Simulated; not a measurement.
# NCa2, r2SCAN: a self-consistent calculation at fixed positions

Program: an electronic-structure code (development build), plane waves with its own PAW datasets. The cell matches entry 1535922 of the Crystallography Open Database, at 0.991 times its volume per atom.

## Input

Lengths are in Å, energies in eV and positions fractional. Keys for the starting density, mixing and convergence are left out.

```yaml
crystal:
  lattice:
    - [3.542592, 0.0, 0.0]
    - [-1.771296, 3.067976, 0.0]
    - [-1.771296, 1.022655, 6.020313]
  atoms:
    - { symbol: "N", position: [0.0, 0.0, 0.0] }
    - { symbol: Ca, position: [0.2662, 0.7338, 0.7986] }
    - { symbol: Ca, position: [0.7338, 0.2662, 0.2014] }
kpoints:
  mp_grid: { grid: [6, 6, 3], shift: [0.0, 0.0, 0.0] }
magnetization:
  spin_polarized: false
scf:
  occupations: { method: methfessel_paxton, width: 0.0558 }
  lower_state_search: "off"
hamiltonian:
  pseudopotentials: { kind: paw }
  xc: r2scan
basis:
  ecutwfc: 500
```

## Result

- Free energy: -4030.7787 eV per cell, -1343.5929 eV per atom (its zero depends on the PAW datasets)
- Energy extrapolated to zero smearing: -4030.7785 eV per cell
- Valence electrons: 25
- k-points at the start of the run: 34
- Spin: not polarised

Electrons near each atom are the smooth valence density's integral over a sphere (radii in Å: N 1.02, Ca 1.40). The spheres may overlap, only waves up to 11 Å⁻¹ are summed, and the values aren't ionic charges.

| Atom | Electrons |
|---|---|
| N 1 | 4.85 |
| Ca 2 | 8.64 |
| Ca 3 | 8.64 |

Long-wave Fourier components of the smooth valence density, as its integral over the cell times exp(-iG·r), in electrons:

| h k l | d, Å | Re | Im |
|---|---|---|---|
| 0 0 1 | 6.020 | 9.83 | 0.00 |
| 0 1 0 | 3.025 | 2.54 | 0.00 |
| 1 0 0 | 3.025 | 2.54 | 0.00 |
| 1 -1 -1 | 3.025 | 2.54 | 0.00 |
| 0 0 2 | 3.010 | -5.53 | 0.00 |
| 0 1 1 | 2.905 | -7.28 | 0.00 |
| 1 0 -1 | 2.905 | -7.28 | 0.00 |
| 1 -1 0 | 2.905 | -7.28 | 0.00 |
| 0 1 -1 | 2.538 | 12.0 | 0.00 |
| 1 0 1 | 2.538 | 12.0 | 0.00 |
| 1 -1 -2 | 2.538 | 12.0 | 0.00 |
| 0 1 2 | 2.338 | -1.70 | 0.00 |
| 1 0 -2 | 2.338 | -1.70 | 0.00 |
| 1 -1 1 | 2.338 | -1.71 | 0.00 |

This state isn't known to be the ground state.
